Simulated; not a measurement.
# Zr2O2Ge2, HSE06: a self-consistent calculation at fixed positions

Program: an electronic-structure code (development build), plane waves with its own PAW datasets. The cell is a known structure type with other elements put in, at an estimated volume. It was generated, and needn't be a real material.

## Input

Lengths are in Å, energies in eV and positions fractional. Keys for the starting density, mixing and convergence are left out.

```yaml
crystal:
  lattice:
    - [3.570619, 0.0, 0.0]
    - [0.0, 3.570619, 0.0]
    - [0.0, 0.0, 8.044036]
  atoms:
    - { symbol: Zr, position: [0.0, 0.5, 0.27] }
    - { symbol: Zr, position: [0.5, 0.0, 0.73] }
    - { symbol: O, position: [0.0, 0.5, 0.625] }
    - { symbol: O, position: [0.5, 0.0, 0.375] }
    - { symbol: Ge, position: [0.0, 0.0, 0.0] }
    - { symbol: Ge, position: [0.5, 0.5, 0.0] }
kpoints:
  mp_grid: { grid: [3, 3, 1], shift: [0, 0, 0] }
magnetization:
  spin_polarized: false
scf:
  occupations: { method: gaussian, width: 0.0736 }
hamiltonian:
  pseudopotentials: { kind: paw }
  xc: hse06
basis:
  ecutwfc: 420
```

## Result

The hybrid ran on the mesh above. Its free energy and density were then corrected to a 5×5×3 mesh, by adding the change that a PBE run showed between the two meshes.

- Free energy: -18100.1740 eV per cell, -3016.6957 eV per atom (its zero depends on the PAW datasets)
- Valence electrons: 64
- k-points at the start of the run: 3
- Spin: not polarised

Electrons near each atom are the smooth valence density's integral over a sphere (radii in Å: Zr 1.40, O 0.95, Ge 1.40). The spheres may overlap, only waves up to 11 Å⁻¹ are summed, and the values aren't ionic charges.

| Atom | Electrons |
|---|---|
| Zr 1 | 9.61 |
| Zr 2 | 9.61 |
| O 3 | 5.48 |
| O 4 | 5.48 |
| Ge 5 | 13.40 |
| Ge 6 | 13.40 |

Long-wave Fourier components of the smooth valence density, as its integral over the cell times exp(-iG·r), in electrons:

| h k l | d, Å | Re | Im |
|---|---|---|---|
| 0 0 1 | 8.044 | 15.5 | 0.00 |
| 0 0 2 | 4.022 | 7.48 | 0.00 |
| 0 1 1 | 3.264 | 0.00 | 5.86 |
| 0 1 -1 | 3.264 | 0.00 | -5.86 |
| 1 0 1 | 3.264 | 0.00 | -5.86 |
| 1 0 -1 | 3.264 | 0.00 | 5.86 |
| 0 0 3 | 2.681 | 27.0 | 0.00 |
| 0 1 2 | 2.670 | 0.00 | 5.95 |
| 0 1 -2 | 2.670 | 0.00 | -5.95 |
| 1 0 2 | 2.670 | 0.00 | -5.95 |
| 1 0 -2 | 2.670 | 0.00 | 5.95 |
| 1 1 0 | 2.525 | 0.31 | 0.00 |
| 1 -1 0 | 2.525 | 0.31 | 0.00 |
| 1 1 1 | 2.409 | 23.2 | 0.00 |

This state isn't known to be the ground state.
